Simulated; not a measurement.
# HfNi4Sn, PBE: a self-consistent calculation at fixed positions

Program: an electronic-structure code (development build), plane waves with its own PAW datasets. The cell is a known structure type with other elements put in, then strained and with its atoms displaced. It was generated, and needn't be a real material.

## Input

Lengths are in Å, energies in eV and positions fractional. Keys for the starting density, mixing and convergence are left out.

```yaml
crystal:
  lattice:
    - [0.121814, 3.411958, 3.374558]
    - [3.674234, 0.094464, 3.401907]
    - [3.74743, 3.512504, 0.021269]
  atoms:
    - { symbol: Hf, position: [0.975776, 0.004637, 0.012801] }
    - { symbol: Ni, position: [0.630355, 0.62198, 0.618017] }
    - { symbol: Ni, position: [0.132178, 0.607475, 0.642777] }
    - { symbol: Ni, position: [0.627766, 0.635818, 0.125596] }
    - { symbol: Ni, position: [0.651992, 0.122168, 0.610342] }
    - { symbol: Sn, position: [0.26733, 0.224539, 0.257728] }
kpoints:
  mp_grid: { grid: [5, 5, 5], shift: [0.0, 0.0, 0.5] }
magnetization:
  spin_polarized: false
scf:
  occupations: { method: gaussian, width: 0.0221 }
  lower_state_search: "off"
hamiltonian:
  pseudopotentials: { kind: paw }
  xc: pbe
basis:
  ecutwfc: 420
```

## Result

- Free energy: -45106.3437 eV per cell, -7517.7240 eV per atom (its zero depends on the PAW datasets)
- Energy extrapolated to zero smearing: -45106.3425 eV per cell
- Valence electrons: 112
- k-points at the start of the run: 63
- Spin: not polarised

Electrons near each atom are the smooth valence density's integral over a sphere (radii in Å: Hf 1.40, Ni 1.38, Sn 1.40). The spheres may overlap, only waves up to 11 Å⁻¹ are summed, and the values aren't ionic charges.

| Atom | Electrons |
|---|---|
| Hf 1 | 23.97 |
| Ni 2 | 17.94 |
| Ni 3 | 17.92 |
| Ni 4 | 17.91 |
| Ni 5 | 17.95 |
| Sn 6 | 12.39 |

Long-wave Fourier components of the smooth valence density, as its integral over the cell times exp(-iG·r), in electrons:

| h k l | d, Å | Re | Im |
|---|---|---|---|
| 1 1 1 | 4.099 | -3.65 | -8.21 |
| 0 0 1 | 4.067 | -1.98 | 9.54 |
| 0 1 0 | 3.960 | -0.10 | 10.6 |
| 1 0 0 | 3.919 | -0.62 | 16.4 |
| 0 1 1 | 3.645 | 10.3 | -3.30 |
| 1 0 1 | 3.411 | 11.4 | 2.65 |
| 1 1 0 | 3.377 | 9.33 | 1.72 |
| 1 1 2 | 2.562 | 22.3 | -2.23 |
| 1 2 1 | 2.495 | 21.7 | 0.09 |
| 1 0 -1 | 2.461 | 20.8 | -1.72 |
| 1 -1 0 | 2.425 | 21.2 | 5.01 |
| 0 1 -1 | 2.403 | 20.7 | 6.11 |
| 2 1 1 | 2.397 | 20.4 | -0.72 |
| 1 2 2 | 2.212 | 30.3 | -22.4 |

This state isn't known to be the ground state.
